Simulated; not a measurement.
# Cs2MoCl6, r2SCAN: a self-consistent calculation at fixed positions

Program: an electronic-structure code (development build), plane waves with its own PAW datasets. The cell is strained, with displaced atoms. It was generated, and needn't be a real material.

## Input

Lengths are in Å, energies in eV and positions fractional. Keys for the starting density, mixing and convergence are left out.

```yaml
crystal:
  lattice:
    - [-0.045566, 5.222599, 5.103163]
    - [5.127995, 0.062874, 4.994723]
    - [5.153409, 5.139574, 0.03746]
  atoms:
    - { symbol: Cs, position: [0.238184, 0.288541, 0.249581] }
    - { symbol: Cs, position: [0.779382, 0.731368, 0.761059] }
    - { symbol: Mo, position: [0.002736, 0.984633, 0.997148] }
    - { symbol: Cl, position: [0.223593, 0.771834, 0.235781] }
    - { symbol: Cl, position: [0.232039, 0.755578, 0.782689] }
    - { symbol: Cl, position: [0.760586, 0.246925, 0.76544] }
    - { symbol: Cl, position: [0.789076, 0.239403, 0.222605] }
    - { symbol: Cl, position: [0.25815, 0.248907, 0.749287] }
    - { symbol: Cl, position: [0.755639, 0.771401, 0.215139] }
kpoints:
  mp_grid: { grid: [3, 3, 3], shift: [0.5, 0.0, 0.5] }
magnetization:
  spin_polarized: false
scf:
  occupations: { method: fermi_dirac }
  lower_state_search: "off"
hamiltonian:
  pseudopotentials: { kind: paw }
  xc: r2scan
basis:
  ecutwfc: 500
```

## Result

- Free energy: -22855.2311 eV per cell, -2539.4701 eV per atom (its zero depends on the PAW datasets)
- Energy extrapolated to zero smearing: -22855.0595 eV per cell
- Valence electrons: 74
- k-points at the start of the run: 14
- Spin: not polarised

Electrons near each atom are the smooth valence density's integral over a sphere (radii in Å: Cs 1.40, Mo 1.40, Cl 1.28). The spheres may overlap, only waves up to 11 Å⁻¹ are summed, and the values aren't ionic charges.

| Atom | Electrons |
|---|---|
| Cs 1 | 6.69 |
| Cs 2 | 6.69 |
| Mo 3 | 12.49 |
| Cl 4 | 6.25 |
| Cl 5 | 6.28 |
| Cl 6 | 6.23 |
| Cl 7 | 6.23 |
| Cl 8 | 6.20 |
| Cl 9 | 6.26 |

Long-wave Fourier components of the smooth valence density, as the integral over the cell of the density times exp(-iG·r), in electrons:

| h k l | d, Å | Re | Im |
|---|---|---|---|
| 1 0 0 | 5.996 | 16.7 | -0.36 |
| 1 1 1 | 5.926 | 13.4 | 0.89 |
| 0 0 1 | 5.867 | 16.5 | 0.33 |
| 0 1 0 | 5.827 | 11.5 | 0.98 |
| 0 1 1 | 5.163 | 10.7 | 2.24 |
| 1 0 1 | 5.148 | 10.6 | 0.36 |
| 1 1 0 | 5.028 | 10.2 | 2.78 |
| 1 -1 0 | 3.652 | 8.39 | -1.04 |
| 2 1 1 | 3.650 | 8.26 | -2.08 |
| 1 1 2 | 3.639 | 8.53 | 1.38 |
| 1 0 -1 | 3.627 | 9.03 | 1.75 |
| 1 2 1 | 3.578 | 7.70 | 0.41 |
| 0 1 -1 | 3.547 | 8.18 | 2.71 |
| 2 0 1 | 3.131 | 3.95 | -0.33 |

This state isn't known to be the ground state.
